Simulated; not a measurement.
# Sr2, r2SCAN: a self-consistent calculation at fixed positions

Program: an electronic-structure code (development build), plane waves with its own PAW datasets. The cell is a known structure type with other elements put in, at an estimated volume. It was generated, and needn't be a real material.

## Input

Lengths are in Å, energies in eV and positions fractional. Keys for the starting density, mixing and convergence are left out.

```yaml
crystal:
  lattice:
    - [1.88917, 3.272133, 0.0]
    - [-1.88917, 3.272133, 0.0]
    - [0.0, 0.0, 6.097829]
  atoms:
    - { symbol: Sr, position: [0.33333, 0.33334, 0.25] }
    - { symbol: Sr, position: [0.66666, 0.66667, 0.75] }
kpoints:
  mp_grid: { grid: [6, 6, 3], shift: [0.0, 0.0, 0.5] }
magnetization:
  spin_polarized: false
scf:
  occupations: { method: fermi_dirac }
  lower_state_search: "off"
hamiltonian:
  pseudopotentials: { kind: paw }
  xc: r2scan
basis:
  ecutwfc: 500
```

## Result

- Free energy: -7109.4277 eV per cell, -3554.7139 eV per atom (its zero depends on the PAW datasets)
- Energy extrapolated to zero smearing: -7109.3876 eV per cell
- Valence electrons: 20
- k-points at the start of the run: 14
- Spin: not polarised

Electrons near each atom are the smooth valence density's integral over a sphere (radii in Å: Sr 1.40). The spheres may overlap, only waves up to 11 Å⁻¹ are summed, and the values aren't ionic charges.

| Atom | Electrons |
|---|---|
| Sr 1 | 8.09 |
| Sr 2 | 8.09 |

Long-wave Fourier components of the smooth valence density, as its integral over the cell times exp(-iG·r), in electrons:

| h k l | d, Å | Re | Im |
|---|---|---|---|
| 1 0 0 | 3.272 | -4.89 | 0.00 |
| 1 1 0 | 3.272 | -4.89 | 0.00 |
| 0 1 0 | 3.272 | -4.89 | 0.00 |
| 0 0 2 | 3.049 | -9.22 | 0.00 |
| 1 0 1 | 2.883 | -7.62 | 0.00 |
| 1 0 -1 | 2.883 | 7.62 | 0.00 |
| 1 1 1 | 2.883 | 7.62 | 0.00 |
| 1 1 -1 | 2.883 | -7.62 | 0.00 |
| 0 1 1 | 2.883 | -7.62 | 0.00 |
| 0 1 -1 | 2.883 | 7.62 | 0.00 |
| 1 0 2 | 2.231 | 3.03 | 0.00 |
| 1 0 -2 | 2.231 | 3.03 | 0.00 |
| 1 1 2 | 2.231 | 3.03 | 0.00 |
| 1 1 -2 | 2.231 | 3.03 | 0.00 |

This state isn't known to be the ground state.
